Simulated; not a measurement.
# Be3F6, CAM-B3LYP: a self-consistent calculation at fixed positions

Program: an electronic-structure code (development build), plane waves with its own PAW datasets. The cell matches entry 1531931 of the Crystallography Open Database, at 1.001 times its volume per atom.

## Input

Lengths are in Å, energies in eV and positions fractional. Keys for the starting density, mixing and convergence are left out.

```yaml
crystal:
  lattice:
    - [2.45076, 4.244836, 0.0]
    - [-2.45076, 4.244836, 0.0]
    - [0.0, 0.0, 5.381669]
  atoms:
    - { symbol: Be, position: [0.5, 0.5, 0.0] }
    - { symbol: Be, position: [0.5, 0.0, 0.33333] }
    - { symbol: Be, position: [0.0, 0.5, 0.66667] }
    - { symbol: F, position: [0.211, 0.211, 0.5] }
    - { symbol: F, position: [0.789, 0.422, 0.83333] }
    - { symbol: F, position: [0.578, 0.211, 0.16667] }
    - { symbol: F, position: [0.789, 0.789, 0.5] }
    - { symbol: F, position: [0.211, 0.578, 0.83333] }
    - { symbol: F, position: [0.422, 0.789, 0.16667] }
kpoints:
  mp_grid: { grid: [3, 3, 2], shift: [0, 0, 0] }
magnetization:
  spin_polarized: false
scf:
  occupations: { method: fermi_dirac }
hamiltonian:
  pseudopotentials: { kind: paw }
  xc: cam_b3lyp
basis:
  ecutwfc: 420
```

## Result

The hybrid ran on the mesh above. Its free energy and density were then corrected to a 4×4×4 mesh, by adding the change that a BLYP run showed between the two meshes.

- Free energy: -5155.7400 eV per cell, -572.8600 eV per atom (its zero depends on the PAW datasets)
- Valence electrons: 48
- k-points at the start of the run: 6
- Spin: not polarised

Electrons near each atom are the smooth valence density's integral over a sphere (radii in Å: Be 1.31, F 0.96). The spheres may overlap, only waves up to 11 Å⁻¹ are summed, and the values aren't ionic charges.

| Atom | Electrons |
|---|---|
| Be 1 | 5.62 |
| Be 2 | 5.62 |
| Be 3 | 5.62 |
| F 4 | 6.84 |
| F 5 | 6.84 |
| F 6 | 6.84 |
| F 7 | 6.84 |
| F 8 | 6.84 |
| F 9 | 6.84 |

Long-wave Fourier components of the smooth valence density, as its integral over the cell times exp(-iG·r), in electrons:

| h k l | d, Å | Re | Im |
|---|---|---|---|
| 1 1 0 | 4.245 | -5.77 | 0.00 |
| 0 1 0 | 4.245 | -5.77 | 0.00 |
| 1 0 0 | 4.245 | -5.77 | 0.00 |
| 1 1 1 | 3.333 | 14.1 | 0.00 |
| 1 1 -1 | 3.333 | 14.1 | 0.00 |
| 0 1 1 | 3.333 | -7.06 | -12.2 |
| 0 1 -1 | 3.333 | -7.06 | 12.2 |
| 1 0 1 | 3.333 | -7.06 | 12.2 |
| 1 0 -1 | 3.333 | -7.06 | -12.2 |
| 1 2 0 | 2.451 | -3.45 | 0.00 |
| 1 -1 0 | 2.451 | -3.45 | 0.00 |
| 2 1 0 | 2.451 | -3.45 | 0.00 |
| 0 1 2 | 2.273 | 4.99 | -8.66 |
| 0 1 -2 | 2.273 | 4.99 | 8.66 |

This state isn't known to be the ground state.
